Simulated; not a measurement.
# GaFe, PBE: a self-consistent calculation at fixed positions

Program: an electronic-structure code (development build), plane waves with its own PAW datasets. The cell is a known structure type with other elements put in, then strained and with its atoms displaced. It was generated, and needn't be a real material.

## Input

Lengths are in Å, energies in eV and positions fractional. Keys for the starting density, mixing and convergence are left out.

```yaml
crystal:
  lattice:
    - [2.939636, 8.3e-05, 0.001845]
    - [8.3e-05, 2.920846, -0.002808]
    - [0.001845, -0.002808, 3.003945]
  atoms:
    - { symbol: Ga, position: [0.983266, 0.96778, 0.997063] }
    - { symbol: Fe, position: [0.502489, 0.479917, 0.495702] }
kpoints:
  mp_grid: { grid: [6, 6, 6], shift: [0.5, 0.5, 0.0] }
magnetization:
  spin_polarized: false
scf:
  occupations: { method: fermi_dirac }
  lower_state_search: "off"
hamiltonian:
  pseudopotentials: { kind: paw }
  xc: pbe
basis:
  ecutwfc: 420
```

## Result

- Free energy: -8263.5313 eV per cell, -4131.7656 eV per atom (its zero depends on the PAW datasets)
- Energy extrapolated to zero smearing: -8263.4813 eV per cell
- Valence electrons: 29
- k-points at the start of the run: 108
- Spin: not polarised

Electrons near each atom are the smooth valence density's integral over a sphere (radii in Å: Ga 1.40, Fe 1.40). The spheres may overlap, only waves up to 11 Å⁻¹ are summed, and the values aren't ionic charges.

| Atom | Electrons |
|---|---|
| Ga 1 | 12.43 |
| Fe 2 | 15.97 |

Long-wave Fourier components of the smooth valence density, as its integral over the cell times exp(-iG·r), in electrons:

| h k l | d, Å | Re | Im |
|---|---|---|---|
| 0 0 1 | 3.004 | -2.39 | -0.14 |
| 1 0 0 | 2.940 | -2.41 | 1.13 |
| 0 1 0 | 2.921 | -2.45 | 0.39 |
| 1 0 1 | 2.102 | 15.9 | 0.99 |
| 1 0 -1 | 2.100 | 15.9 | 0.25 |
| 0 1 -1 | 2.096 | 15.8 | 2.18 |
| 0 1 1 | 2.092 | 15.6 | 2.90 |
| 1 1 0 | 2.072 | 15.4 | 3.11 |
| 1 -1 0 | 2.072 | 15.7 | -1.92 |
| 1 -1 1 | 1.707 | -0.99 | 0.33 |
| 1 1 -1 | 1.706 | -1.24 | 1.14 |
| 1 1 1 | 1.705 | -1.26 | 0.97 |
| 1 -1 -1 | 1.704 | -0.95 | 0.49 |
| 0 0 2 | 1.502 | 11.3 | 0.52 |

This state isn't known to be the ground state.
